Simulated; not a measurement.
# Se4Sn4, r2SCAN: a self-consistent calculation at fixed positions

Program: an electronic-structure code (development build), plane waves with its own PAW datasets. The cell is a crystal's, with a point defect. It was generated, and needn't be a real material.

## Input

Lengths are in Å, energies in eV and positions fractional. Keys for the starting density, mixing and convergence are left out.

```yaml
crystal:
  lattice:
    - [11.020585, -0.069911, -0.048982]
    - [-0.025318, 4.171333, 0.002908]
    - [-0.018882, 0.003096, 4.243481]
  atoms:
    - { symbol: Se, position: [0.123168, 0.218056, 0.095212] }
    - { symbol: Se, position: [0.391527, 0.754178, 0.460618] }
    - { symbol: Se, position: [0.613829, 0.280725, 0.390265] }
    - { symbol: Sn, position: [0.908323, 0.797688, 0.95091] }
    - { symbol: Sn, position: [0.850634, 0.34866, 0.462468] }
    - { symbol: Sn, position: [0.625632, 0.706738, 0.01354] }
    - { symbol: Se, position: [0.338097, 0.236925, 0.044157] }
    - { symbol: Sn, position: [0.149288, 0.724668, 0.545506] }
kpoints:
  mp_grid: { grid: [2, 4, 4], shift: [0.0, 0.0, 0.5] }
magnetization:
  spin_polarized: false
scf:
  occupations: { method: cold, width: 0.0445 }
  lower_state_search: "off"
hamiltonian:
  pseudopotentials: { kind: paw }
  xc: r2scan
total_charge: 1
basis:
  ecutwfc: 500
```

## Result

- Free energy: -46076.1014 eV per cell, -5759.5127 eV per atom (its zero depends on the PAW datasets)
- Energy extrapolated to zero smearing: -46076.1018 eV per cell
- Valence electrons: 119
- k-points at the start of the run: 16
- Spin: not polarised

Electrons near each atom are the smooth valence density's integral over a sphere (radii in Å: Se 1.40, Sn 1.40). The spheres may overlap, only waves up to 11 Å⁻¹ are summed, and the values aren't ionic charges.

| Atom | Electrons |
|---|---|
| Se 1 | 15.01 |
| Se 2 | 14.79 |
| Se 3 | 15.13 |
| Sn 4 | 12.17 |
| Sn 5 | 12.18 |
| Sn 6 | 12.15 |
| Se 7 | 14.80 |
| Sn 8 | 12.08 |

Long-wave Fourier components of the smooth valence density, as its integral over the cell times exp(-iG·r), in electrons:

| h k l | d, Å | Re | Im |
|---|---|---|---|
| 1 0 0 | 11.020 | -3.26 | -6.84 |
| 2 0 0 | 5.510 | -3.38 | -2.54 |
| 0 0 1 | 4.243 | 0.71 | -19.4 |
| 0 1 0 | 4.171 | -5.75 | -3.77 |
| 1 0 -1 | 3.972 | 9.08 | -12.7 |
| 1 0 1 | 3.948 | 6.15 | 4.35 |
| 1 -1 0 | 3.917 | 3.53 | -7.62 |
| 1 1 0 | 3.885 | 2.03 | -8.38 |
| 3 0 0 | 3.673 | 3.44 | 5.35 |
| 2 0 -1 | 3.376 | 7.33 | -3.67 |
| 2 0 1 | 3.348 | -6.93 | -2.29 |
| 2 -1 0 | 3.346 | 10.2 | -6.42 |
| 2 1 0 | 3.306 | -5.30 | 10.7 |
| 0 1 1 | 2.977 | -8.67 | -5.95 |

This state isn't known to be the ground state.
